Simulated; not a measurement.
# Cd2, a composed functional: a self-consistent calculation at fixed positions

Program: an electronic-structure code (development build), plane waves with its own PAW datasets. The system is an isolated atom, molecule or cluster in a periodic box.

## Input

Lengths are in Å, energies in eV and positions fractional. Keys for the starting density, mixing and convergence are left out.

```yaml
crystal:
  lattice:
    - [10.830197, 0.0, 0.0]
    - [0.0, 12.027744, 0.0]
    - [0.0, 0.0, 12.684547]
  atoms:
    - { symbol: Cd, position: [0.784517, 0.743828, 0.975013] }
    - { symbol: Cd, position: [0.951932, 0.606365, 0.821784] }
kpoints:
  mp_grid: { grid: [1, 1, 1], shift: [0.0, 0.0, 0.0] }
magnetization:
  spin_polarized: false
scf:
  occupations: { method: fermi_dirac, width: 0.0134 }
  lower_state_search: "off"
hamiltonian:
  pseudopotentials: { kind: paw }
  xc:
    exchange: { pbe: { weight: 1.0, kappa: 1.161, mu: 0.1891 } }
    correlation: { pbe: { weight: 1.0, beta: 0.0554 } }
basis:
  ecutwfc: 420
```

## Result

- Free energy: -16475.5447 eV per cell, -8237.7724 eV per atom (its zero depends on the PAW datasets)
- Energy extrapolated to zero smearing: -16475.5447 eV per cell
- Valence electrons: 40
- k-points at the start of the run: 1
- Spin: not polarised

Electrons near each atom are the smooth valence density's integral over a sphere (radii in Å: Cd 1.40). The spheres may overlap, only waves up to 11 Å⁻¹ are summed, and the values aren't ionic charges.

| Atom | Electrons |
|---|---|
| Cd 1 | 18.62 |
| Cd 2 | 18.62 |

Long-wave Fourier components of the smooth valence density, as its integral over the cell times exp(-iG·r), in electrons:

| h k l | d, Å | Re | Im |
|---|---|---|---|
| 0 0 1 | 12.684 | 27.7 | 20.6 |
| 0 1 0 | 12.028 | -16.0 | 31.4 |
| 1 0 0 | 10.830 | 22.6 | 24.6 |
| 0 1 1 | 8.728 | -20.7 | 10.3 |
| 0 1 -1 | 8.728 | 6.31 | 37.3 |
| 1 0 1 | 8.236 | 3.92 | 37.4 |
| 1 0 -1 | 8.236 | 19.7 | 3.77 |
| 1 1 0 | 8.048 | -36.0 | 10.0 |
| 1 -1 0 | 8.048 | 7.53 | -20.2 |
| 1 1 1 | 6.796 | -31.6 | -12.1 |
| 1 1 -1 | 6.796 | -18.8 | 24.2 |
| 1 -1 1 | 6.796 | 27.3 | -17.7 |
| 1 -1 -1 | 6.796 | -1.31 | -4.55 |
| 0 0 2 | 6.342 | 5.97 | 19.7 |

This state isn't known to be the ground state.
